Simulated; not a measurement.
# PClBa2, a composed functional: a self-consistent calculation at fixed positions

Program: an electronic-structure code (development build), plane waves with its own PAW datasets. The cell matches entry 1541841 of the Crystallography Open Database, at 0.992 times its volume per atom.

## Input

Lengths are in Å, energies in eV and positions fractional. Keys for the starting density, mixing and convergence are left out.

```yaml
crystal:
  lattice:
    - [2.309199, 3.999647, 0.0]
    - [-2.309199, 3.999647, 0.0]
    - [-2.309199, 1.333212, 7.549401]
  atoms:
    - { symbol: P, position: [0.5, 0.0, 0.5] }
    - { symbol: Cl, position: [0.0, 0.0, 0.0] }
    - { symbol: Ba, position: [0.245, 0.51, 0.735] }
    - { symbol: Ba, position: [0.755, 0.49, 0.265] }
kpoints:
  mp_grid: { grid: [3, 3, 1], shift: [0, 0, 0] }
magnetization:
  spin_polarized: false
scf:
  occupations: { method: fermi_dirac }
hamiltonian:
  pseudopotentials: { kind: paw }
  xc:
    exchange: pbe
    correlation: pbe
    exx: { coeff: 0.236, omega: 0.337 }
basis:
  ecutwfc: 420
```

## Result

The hybrid ran on the mesh above. Its free energy and density were then corrected to a 5×5×3 mesh, by adding the change that a PBE run showed between the two meshes.

- Free energy: -13751.3632 eV per cell, -3437.8408 eV per atom (its zero depends on the PAW datasets)
- Valence electrons: 32
- k-points at the start of the run: 4
- Spin: not polarised

Electrons near each atom are the smooth valence density's integral over a sphere (radii in Å: P 1.39, Cl 1.28, Ba 1.40). The spheres may overlap, only waves up to 11 Å⁻¹ are summed, and the values aren't ionic charges.

| Atom | Electrons |
|---|---|
| P 1 | 4.43 |
| Cl 2 | 6.24 |
| Ba 3 | 7.36 |
| Ba 4 | 7.36 |

Long-wave Fourier components of the smooth valence density, as its integral over the cell times exp(-iG·r), in electrons:

| h k l | d, Å | Re | Im |
|---|---|---|---|
| 0 0 1 | 7.549 | 0.10 | 0.00 |
| 1 1 0 | 3.939 | 2.10 | 0.00 |
| 0 1 1 | 3.939 | 2.10 | 0.00 |
| 1 0 0 | 3.939 | 2.10 | 0.00 |
| 0 0 2 | 3.775 | -2.13 | 0.00 |
| 1 0 -1 | 3.771 | -2.20 | 0.00 |
| 1 1 1 | 3.771 | -2.20 | 0.00 |
| 0 1 0 | 3.771 | -2.20 | 0.00 |
| 1 1 -1 | 3.267 | 14.1 | 0.00 |
| 0 1 2 | 3.267 | 14.1 | 0.00 |
| 1 0 1 | 3.267 | 14.1 | 0.00 |
| 1 1 2 | 2.998 | 2.77 | 0.00 |
| 0 1 -1 | 2.998 | 2.77 | 0.00 |
| 1 0 -2 | 2.998 | 2.77 | 0.00 |

This state isn't known to be the ground state.
